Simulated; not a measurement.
# Lu2Ti2F6, r2SCAN: a self-consistent calculation at fixed positions

Program: an electronic-structure code (development build), plane waves with its own PAW datasets. The cell is a known structure type with other elements put in, at an estimated volume. It was generated, and needn't be a real material.

## Input

Lengths are in Å, energies in eV and positions fractional. Keys for the starting density, mixing and convergence are left out.

```yaml
crystal:
  lattice:
    - [3.87385115, 0.0, 0.0]
    - [0.0, 7.7477023, 0.0]
    - [0.0, 0.0, 3.87385115]
  atoms:
    - { symbol: Lu, position: [0.0, 0.0, 0.0] }
    - { symbol: Lu, position: [0.0, 0.5, 0.0] }
    - { symbol: Ti, position: [0.5, 0.25, 0.5], spin: 1.0 }
    - { symbol: Ti, position: [0.5, 0.75, 0.5], spin: 1.0 }
    - { symbol: F, position: [0.0, 0.25, 0.5] }
    - { symbol: F, position: [0.0, 0.75, 0.5] }
    - { symbol: F, position: [0.5, 0.0, 0.5] }
    - { symbol: F, position: [0.5, 0.5, 0.5] }
    - { symbol: F, position: [0.5, 0.25, 0.0] }
    - { symbol: F, position: [0.5, 0.75, 0.0] }
kpoints:
  mp_grid: { grid: [5, 3, 5], shift: [0.5, 0.5, 0.5] }
magnetization:
  spin_polarized: true
scf:
  occupations: { method: fermi_dirac, width: 0.0125 }
hamiltonian:
  pseudopotentials: { kind: paw }
  xc: r2scan
basis:
  ecutwfc: 500
```

## Result

- Free energy: -39356.5447 eV per cell, -3935.6545 eV per atom (its zero depends on the PAW datasets)
- Energy extrapolated to zero smearing: -39356.5430 eV per cell
- Valence electrons: 116
- k-points at the start of the run: 12
- Spin: collinear
- Total spin moment of the cell: about 7.2 μB

Electrons near each atom are the smooth valence density's integral over a sphere (radii in Å: Lu 1.40, Ti 1.40, F 0.96). The spheres may overlap, only waves up to 11 Å⁻¹ are summed, and the values aren't ionic charges. The spin moments are the program's own, from other spheres that don't overlap.

| Atom | Electrons | Spin moment, μB |
|---|---|---|
| Lu 1 | 22.90 | 0.60 |
| Lu 2 | 22.90 | 0.60 |
| Ti 3 | 12.30 | 1.25 |
| Ti 4 | 12.30 | 1.25 |
| F 5 | 6.85 | 0.08 |
| F 6 | 6.85 | 0.08 |
| F 7 | 6.85 | 0.09 |
| F 8 | 6.85 | 0.09 |
| F 9 | 6.85 | 0.08 |
| F 10 | 6.85 | 0.08 |

Long-wave Fourier components of the smooth valence density, as its integral over the cell times exp(-iG·r), in electrons:

| h k l | d, Å | Re | Im |
|---|---|---|---|
| 0 0 1 | 3.874 | 9.47 | 0.00 |
| 0 2 0 | 3.874 | 9.47 | 0.00 |
| 1 0 0 | 3.874 | 9.47 | 0.00 |
| 0 2 1 | 2.739 | 36.0 | 0.00 |
| 0 2 -1 | 2.739 | 36.0 | 0.00 |
| 1 0 1 | 2.739 | 36.1 | 0.00 |
| 1 0 -1 | 2.739 | 36.1 | 0.00 |
| 1 2 0 | 2.739 | 36.0 | 0.00 |
| 1 -2 0 | 2.739 | 36.0 | 0.00 |
| 1 2 1 | 2.237 | 43.3 | 0.00 |
| 1 2 -1 | 2.237 | 43.3 | 0.00 |
| 1 -2 1 | 2.237 | 43.3 | 0.00 |
| 1 -2 -1 | 2.237 | 43.3 | 0.00 |
| 0 0 2 | 1.937 | 57.3 | 0.00 |

This state isn't known to be the ground state.
